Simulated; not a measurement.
# K2PbS2F8, a composed functional: a self-consistent calculation at fixed positions

Program: an electronic-structure code (development build), plane waves with its own PAW datasets. The cell is a known structure type with other elements put in, at an estimated volume. It was generated, and needn't be a real material.

## Input

Lengths are in Å, energies in eV and positions fractional. Keys for the starting density, mixing and convergence are left out.

```yaml
crystal:
  lattice:
    - [2.866969, 4.965734, 0.0]
    - [-2.866969, 4.965734, 0.0]
    - [0.0, -3.310486, 7.254438]
  atoms:
    - { symbol: K, position: [0.79833, 0.79834, 0.395] }
    - { symbol: K, position: [0.20167, 0.20166, 0.605] }
    - { symbol: Pb, position: [0.0, 0.0, 0.0] }
    - { symbol: S, position: [0.4033, 0.4033, 0.2099] }
    - { symbol: S, position: [0.5967, 0.5967, 0.7901] }
    - { symbol: F, position: [0.333, 0.333, 0.999] }
    - { symbol: F, position: [0.667, 0.667, 0.001] }
    - { symbol: F, position: [0.723, 0.279, 0.281] }
    - { symbol: F, position: [0.279, 0.723, 0.281] }
    - { symbol: F, position: [0.279, 0.279, 0.281] }
    - { symbol: F, position: [0.721, 0.721, 0.719] }
    - { symbol: F, position: [0.721, 0.277, 0.719] }
    - { symbol: F, position: [0.277, 0.721, 0.719] }
kpoints:
  mp_grid: { grid: [4, 4, 3], shift: [0.0, 0.0, 0.5] }
magnetization:
  spin_polarized: false
scf:
  occupations: { method: fermi_dirac }
  lower_state_search: "off"
hamiltonian:
  pseudopotentials: { kind: paw }
  xc: { exchange: slater, correlation: lda }
basis:
  ecutwfc: 420
```

## Result

- Free energy: -22664.3043 eV per cell, -1743.4080 eV per atom (its zero depends on the PAW datasets)
- Energy extrapolated to zero smearing: -22664.1509 eV per cell
- Valence electrons: 100
- k-points at the start of the run: 17
- Spin: not polarised

Electrons near each atom are the smooth valence density's integral over a sphere (radii in Å: K 1.40, Pb 1.40, S 1.32, F 0.96). The spheres may overlap, only waves up to 11 Å⁻¹ are summed, and the values aren't ionic charges.

| Atom | Electrons |
|---|---|
| K 1 | 7.83 |
| K 2 | 7.83 |
| Pb 3 | 12.04 |
| S 4 | 9.23 |
| S 5 | 9.23 |
| F 6 | 6.85 |
| F 7 | 6.85 |
| F 8 | 6.85 |
| F 9 | 6.85 |
| F 10 | 6.85 |
| F 11 | 6.85 |
| F 12 | 6.85 |
| F 13 | 6.85 |

Long-wave Fourier components of the smooth valence density, as its integral over the cell times exp(-iG·r), in electrons:

| h k l | d, Å | Re | Im |
|---|---|---|---|
| 0 0 1 | 7.254 | 8.25 | 0.00 |
| 0 1 0 | 4.841 | -4.73 | 0.00 |
| 1 1 -1 | 4.841 | -4.73 | 0.00 |
| 1 0 0 | 4.841 | -4.73 | 0.00 |
| 0 1 -1 | 4.518 | 9.18 | 0.00 |
| 1 0 -1 | 4.518 | 9.18 | 0.00 |
| 1 1 0 | 4.518 | 9.18 | 0.00 |
| 0 1 1 | 3.668 | -7.43 | 0.00 |
| 1 0 1 | 3.668 | -7.43 | 0.00 |
| 1 1 -2 | 3.668 | -7.43 | 0.00 |
| 0 0 2 | 3.627 | -14.3 | 0.00 |
| 0 1 -2 | 3.273 | 19.8 | 0.00 |
| 1 1 1 | 3.273 | 19.8 | 0.00 |
| 1 0 -2 | 3.273 | 19.8 | 0.00 |

This state isn't known to be the ground state.
